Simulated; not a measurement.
# N3O6CdCs, PBE: a self-consistent calculation at fixed positions

Program: an electronic-structure code (development build), plane waves with its own PAW datasets. The cell matches entry 1531096 of the Crystallography Open Database, at 0.972 times its volume per atom.

## Input

Lengths are in Å, energies in eV and positions fractional. Keys for the starting density, mixing and convergence are left out.

```yaml
crystal:
  lattice:
    - [3.82839, 2.210319, 3.109066]
    - [-3.82839, 2.210319, 3.109066]
    - [0.0, -4.420647, 3.109066]
  atoms:
    - { symbol: "N", position: [0.0395, 0.0897, 0.4851] }
    - { symbol: "N", position: [0.4851, 0.0395, 0.0897] }
    - { symbol: "N", position: [0.0897, 0.4851, 0.0395] }
    - { symbol: O, position: [0.8699, 0.0041, 0.6095] }
    - { symbol: O, position: [0.6095, 0.8699, 0.0041] }
    - { symbol: O, position: [0.0041, 0.6095, 0.8699] }
    - { symbol: Cd, position: [0.0194, 0.0193, 0.0194] }
    - { symbol: O, position: [0.2497, 0.0769, 0.5715] }
    - { symbol: O, position: [0.5715, 0.2497, 0.0769] }
    - { symbol: O, position: [0.0769, 0.5715, 0.2497] }
    - { symbol: Cs, position: [0.5553, 0.5552, 0.5553] }
kpoints:
  mp_grid: { grid: [4, 4, 4], shift: [0.5, 0.5, 0.5] }
magnetization:
  spin_polarized: false
scf:
  occupations: { method: fermi_dirac }
  lower_state_search: "off"
hamiltonian:
  pseudopotentials: { kind: paw }
  xc: pbe
basis:
  ecutwfc: 420
```

## Result

- Free energy: -18473.0993 eV per cell, -1679.3727 eV per atom (its zero depends on the PAW datasets)
- Energy extrapolated to zero smearing: -18473.0992 eV per cell
- Valence electrons: 80
- k-points at the start of the run: 32
- Spin: not polarised

Electrons near each atom are the smooth valence density's integral over a sphere (radii in Å: N 1.02, O 0.95, Cd 1.40, Cs 1.40). The spheres may overlap, only waves up to 11 Å⁻¹ are summed, and the values aren't ionic charges.

| Atom | Electrons |
|---|---|
| N 1 | 6.20 |
| N 2 | 6.20 |
| N 3 | 6.20 |
| O 4 | 6.02 |
| O 5 | 6.02 |
| O 6 | 6.02 |
| Cd 7 | 18.57 |
| O 8 | 5.99 |
| O 9 | 5.99 |
| O 10 | 5.99 |
| Cs 11 | 6.71 |

Long-wave Fourier components of the smooth valence density, as its integral over the cell times exp(-iG·r), in electrons:

| h k l | d, Å | Re | Im |
|---|---|---|---|
| 0 0 1 | 5.404 | 19.7 | -2.10 |
| 0 1 0 | 5.404 | 19.7 | -2.09 |
| 1 0 0 | 5.404 | 19.7 | -2.10 |
| 0 1 -1 | 3.828 | 11.4 | -0.90 |
| 1 0 -1 | 3.828 | 11.4 | 0.91 |
| 1 -1 0 | 3.828 | 11.4 | -0.92 |
| 0 1 1 | 3.815 | 5.54 | 3.12 |
| 1 0 1 | 3.815 | 5.54 | 3.11 |
| 1 1 0 | 3.815 | 5.54 | 3.12 |
| 1 -1 1 | 3.124 | -5.75 | 6.85 |
| 1 -1 -1 | 3.124 | -5.75 | -6.86 |
| 1 1 -1 | 3.124 | -5.75 | 6.86 |
| 1 1 1 | 3.109 | 1.34 | 10.5 |
| 0 0 2 | 2.702 | 25.6 | -14.4 |

This state isn't known to be the ground state.
